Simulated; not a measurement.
# Ge2PrNi2, PBE: a self-consistent calculation at fixed positions

Program: an electronic-structure code (development build), plane waves with its own PAW datasets. The cell is a known structure type with other elements put in, then strained and with its atoms displaced. It was generated, and needn't be a real material.

## Input

Lengths are in Å, energies in eV and positions fractional. Keys for the starting density, mixing and convergence are left out.

```yaml
crystal:
  lattice:
    - [0.011961, 4.094129, 0.053216]
    - [4.064957, 0.011961, 0.006681]
    - [2.030819, 1.992188, -4.665419]
  atoms:
    - { symbol: Ge, position: [0.386545, 0.368919, 0.251611] }
    - { symbol: Ge, position: [0.627563, 0.627784, 0.755568] }
    - { symbol: Pr, position: [0.999235, 0.979522, 0.006742], spin: 2, spin_axis: [1.0, 0.0, 0.0] }
    - { symbol: Ni, position: [0.75435, 0.250727, 0.494663], spin: 2, spin_axis: [-0.5, 0.86602, 0.0] }
    - { symbol: Ni, position: [0.247876, 0.761085, 0.490844], spin: 2, spin_axis: [-0.49999, -0.86603, 0.0] }
kpoints:
  mp_grid: { grid: [5, 5, 4], shift: [0.5, 0.5, 0.5] }
magnetization:
  noncollinear: true
  spin_orbit: false
scf:
  occupations: { method: fermi_dirac }
hamiltonian:
  pseudopotentials: { kind: paw }
  xc: pbe
basis:
  ecutwfc: 420
```

## Result

- Free energy: -27207.0006 eV per cell, -5441.4001 eV per atom (its zero depends on the PAW datasets)
- Energy extrapolated to zero smearing: -27206.8769 eV per cell
- Valence electrons: 77
- k-points at the start of the run: 50
- Spin: spinor wavefunctions
- Total spin moment of the cell: about (2.0, 0.0, 0.0) μB

Electrons near each atom are the smooth valence density's integral over a sphere (radii in Å: Ge 1.40, Pr 1.40, Ni 1.38). The spheres may overlap, only waves up to 11 Å⁻¹ are summed, and the values aren't ionic charges. The spin moments are the program's own, under a smooth weight round each atom that overlaps its neighbours', so an atom can show some of a neighbour's spin and they needn't add up to the total.

| Atom | Electrons | Spin moment (x, y, z), μB |
|---|---|---|
| Ge 1 | 13.48 | 0.00, 0.00, 0.00 |
| Ge 2 | 13.37 | 0.00, 0.00, 0.00 |
| Pr 3 | 10.59 | 1.78, -0.03, 0.00 |
| Ni 4 | 17.85 | -0.03, 0.00, 0.00 |
| Ni 5 | 17.85 | -0.03, 0.00, 0.00 |

Long-wave Fourier components of the smooth valence density, as its integral over the cell times exp(-iG·r), in electrons:

| h k l | d, Å | Re | Im |
|---|---|---|---|
| 0 0 1 | 4.694 | -22.6 | -1.84 |
| 1 0 0 | 3.788 | -7.78 | 0.74 |
| 0 1 0 | 3.735 | -6.64 | 0.76 |
| 0 1 1 | 3.726 | -9.24 | 0.83 |
| 1 0 1 | 3.717 | -8.69 | 0.69 |
| 1 1 1 | 2.893 | -2.64 | -0.63 |
| 1 -1 0 | 2.876 | -2.67 | -2.50 |
| 1 0 -1 | 2.518 | 15.7 | -0.05 |
| 1 1 0 | 2.486 | 28.5 | -0.54 |
| 0 1 -1 | 2.483 | 15.2 | 1.19 |
| 0 1 2 | 2.476 | 15.7 | -0.21 |
| 1 -1 -1 | 2.470 | 29.6 | -0.73 |
| 1 0 2 | 2.455 | 17.1 | -1.31 |
| 1 1 2 | 2.440 | 28.5 | 1.30 |

This state isn't known to be the ground state. An open f shell has many self-consistent states, and a run often ends in a higher one.
